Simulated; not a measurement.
# NiGa, PBE: a self-consistent calculation at fixed positions

Program: an electronic-structure code (development build), plane waves with its own PAW datasets. The cell is a slab in vacuum. It was generated, and needn't be a real material.

## Input

Lengths are in Å, energies in eV and positions fractional. Keys for the starting density, mixing and convergence are left out.

```yaml
crystal:
  lattice:
    - [2.910144, 0.0, 0.0]
    - [-0.014759, 2.878548, 0.0]
    - [0.0, 0.0, 15.466472]
  atoms:
    - { symbol: Ni, position: [0.474313, 0.467807, 0.028815] }
    - { symbol: Ga, position: [0.867198, 0.975664, 0.140488] }
kpoints:
  mp_grid: { grid: [6, 6, 1], shift: [0.0, 0.5, 0.0] }
magnetization:
  spin_polarized: false
scf:
  occupations: { method: fermi_dirac }
  lower_state_search: "off"
hamiltonian:
  pseudopotentials: { kind: paw }
  xc: pbe
basis:
  ecutwfc: 420
```

## Result

- Free energy: -9621.3860 eV per cell, -4810.6930 eV per atom (its zero depends on the PAW datasets)
- Energy extrapolated to zero smearing: -9621.3571 eV per cell
- Valence electrons: 31
- k-points at the start of the run: 18
- Spin: not polarised

Electrons near each atom are the smooth valence density's integral over a sphere (radii in Å: Ni 1.38, Ga 1.40). The spheres may overlap, only waves up to 11 Å⁻¹ are summed, and the values aren't ionic charges.

| Atom | Electrons |
|---|---|
| Ni 1 | 17.20 |
| Ga 2 | 11.81 |

Long-wave Fourier components of the smooth valence density, as its integral over the cell times exp(-iG·r), in electrons:

| h k l | d, Å | Re | Im |
|---|---|---|---|
| 0 0 1 | 15.466 | 25.6 | -13.1 |
| 0 0 2 | 7.733 | 13.7 | -18.0 |
| 0 0 3 | 5.155 | 3.99 | -13.7 |
| 0 0 4 | 3.867 | 1.78 | -6.20 |
| 0 0 5 | 3.093 | 5.72 | -2.16 |
| 1 0 0 | 2.910 | -7.24 | 4.46 |
| 0 1 0 | 2.878 | -4.32 | -1.33 |
| 1 0 1 | 2.860 | -4.47 | -0.08 |
| 1 0 -1 | 2.860 | -13.8 | 4.24 |
| 0 1 1 | 2.830 | -6.67 | -6.05 |
| 0 1 -1 | 2.830 | -7.75 | 2.53 |
| 1 0 2 | 2.724 | -7.53 | -4.17 |
| 1 0 -2 | 2.724 | -18.5 | -2.08 |
| 0 1 2 | 2.698 | -13.0 | -6.37 |

This state isn't known to be the ground state.
